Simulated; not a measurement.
# Pr2O2F2, a composed functional: a self-consistent calculation at fixed positions

Program: an electronic-structure code (development build), plane waves with its own PAW datasets. The cell is a known structure type with other elements put in, at an estimated volume. It was generated, and needn't be a real material.

## Input

Lengths are in Å, energies in eV and positions fractional. Keys for the starting density, mixing and convergence are left out.

```yaml
crystal:
  lattice:
    - [4.04469115, 0.0, 0.0]
    - [-2.02234608, 3.50280618, 0.0]
    - [-2.02234608, 1.16759904, 6.72683842]
  atoms:
    - { symbol: Pr, position: [0.242, 0.758, 0.726] }
    - { symbol: Pr, position: [0.758, 0.242, 0.274] }
    - { symbol: O, position: [0.37, 0.63, 0.11] }
    - { symbol: O, position: [0.63, 0.37, 0.89] }
    - { symbol: F, position: [0.122, 0.878, 0.366] }
    - { symbol: F, position: [0.878, 0.122, 0.634] }
kpoints:
  mp_grid: { grid: [5, 5, 3], shift: [0.5, 0.5, 0.0] }
magnetization:
  spin_polarized: false
scf:
  occupations: { method: fermi_dirac }
  lower_state_search: "off"
hamiltonian:
  pseudopotentials: { kind: paw }
  xc: { exchange: { pbe: 0.8, slater: 0.2 }, correlation: lyp }
basis:
  ecutwfc: 420
```

## Result

- Free energy: -16502.8456 eV per cell, -2750.4743 eV per atom (its zero depends on the PAW datasets)
- Energy extrapolated to zero smearing: -16502.4184 eV per cell
- Valence electrons: 52
- k-points at the start of the run: 24
- Spin: not polarised

Electrons near each atom are the smooth valence density's integral over a sphere (radii in Å: Pr 1.40, O 0.95, F 0.96). The spheres may overlap, only waves up to 11 Å⁻¹ are summed, and the values aren't ionic charges.

| Atom | Electrons |
|---|---|
| Pr 1 | 10.34 |
| Pr 2 | 10.34 |
| O 3 | 5.54 |
| O 4 | 5.54 |
| F 5 | 6.75 |
| F 6 | 6.75 |

Long-wave Fourier components of the smooth valence density, as its integral over the cell times exp(-iG·r), in electrons:

| h k l | d, Å | Re | Im |
|---|---|---|---|
| 0 0 1 | 6.727 | -2.99 | 0.00 |
| 1 0 0 | 3.451 | 2.29 | 0.00 |
| 0 1 0 | 3.451 | 2.29 | 0.00 |
| 1 -1 -1 | 3.451 | 2.29 | 0.00 |
| 0 0 2 | 3.363 | -11.9 | 0.00 |
| 1 0 -1 | 3.309 | -12.9 | 0.00 |
| 0 1 1 | 3.309 | -12.9 | 0.00 |
| 1 -1 0 | 3.309 | -12.9 | 0.00 |
| 0 1 -1 | 2.877 | -9.08 | 0.00 |
| 1 0 1 | 2.877 | -9.08 | 0.00 |
| 1 -1 -2 | 2.877 | -9.08 | 0.00 |
| 1 0 -2 | 2.646 | -0.46 | 0.00 |
| 1 -1 1 | 2.646 | -0.46 | 0.00 |
| 0 1 2 | 2.646 | -0.46 | 0.00 |

This state isn't known to be the ground state.
